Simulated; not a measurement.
# HS2Tl, PBE with spin-orbit coupling: a self-consistent calculation at fixed positions

Program: an electronic-structure code (development build), plane waves with its own PAW datasets. The cell is a known structure type with other elements put in, at an estimated volume, with no exact symmetry. It was generated, and needn't be a real material.

## Input

Lengths are in Å, energies in eV and positions fractional. Keys for the starting density, mixing and convergence are left out.

```yaml
crystal:
  lattice:
    - [1.87743734, 3.22121398, -0.01080643]
    - [-1.76292936, 3.1551025, 0.002627]
    - [-1.82650825, 1.02072869, 6.94243505]
  atoms:
    - { symbol: H, position: [0.973495, 0.000906, 0.005055] }
    - { symbol: S, position: [0.257024, 0.492791, 0.809296] }
    - { symbol: S, position: [0.747198, 0.528111, 0.203522] }
    - { symbol: Tl, position: [0.482069, 0.003816, 0.505596] }
kpoints:
  mp_grid: { grid: [6, 6, 3], shift: [0.0, 0.5, 0.5] }
magnetization:
  noncollinear: true
  spin_orbit: true
scf:
  occupations: { method: fermi_dirac }
hamiltonian:
  pseudopotentials: { kind: paw_fr }
  xc: pbe
basis:
  ecutwfc: 420
```

## Result

- Free energy: -13296.8159 eV per cell, -3324.2040 eV per atom (its zero depends on the PAW datasets)
- Energy extrapolated to zero smearing: -13296.7620 eV per cell
- Valence electrons: 26
- k-points at the start of the run: 54
- Spin: spinor wavefunctions, with every site's spin moment under 0.01 μB

Electrons near each atom are the smooth valence density's integral over a sphere (radii in Å: H 0.66, S 1.32, Tl 1.40). The spheres may overlap, only waves up to 11 Å⁻¹ are summed, and the values aren't ionic charges.

| Atom | Electrons |
|---|---|
| H 1 | 0.37 |
| S 2 | 4.94 |
| S 3 | 4.94 |
| Tl 4 | 11.14 |

Long-wave Fourier components of the smooth valence density, as its integral over the cell times exp(-iG·r), in electrons:

| h k l | d, Å | Re | Im |
|---|---|---|---|
| 0 0 1 | 6.937 | -7.00 | 0.23 |
| 0 0 2 | 3.469 | 3.36 | -0.18 |
| 1 0 0 | 3.169 | -6.84 | -0.72 |
| 1 1 0 | 3.151 | -7.09 | -0.52 |
| 0 1 1 | 3.080 | -7.68 | 0.52 |
| 1 0 -1 | 3.074 | 2.45 | 1.02 |
| 1 1 1 | 3.045 | 2.50 | 1.06 |
| 0 1 0 | 2.977 | 2.39 | 0.16 |
| 1 0 1 | 2.723 | 10.5 | 0.33 |
| 1 1 -1 | 2.720 | 10.4 | 0.70 |
| 0 1 2 | 2.677 | 9.90 | -1.10 |
| 1 0 -2 | 2.551 | -7.25 | -1.06 |
| 1 1 2 | 2.527 | -7.05 | 0.26 |
| 0 1 -1 | 2.486 | -6.45 | -0.01 |

This state isn't known to be the ground state.
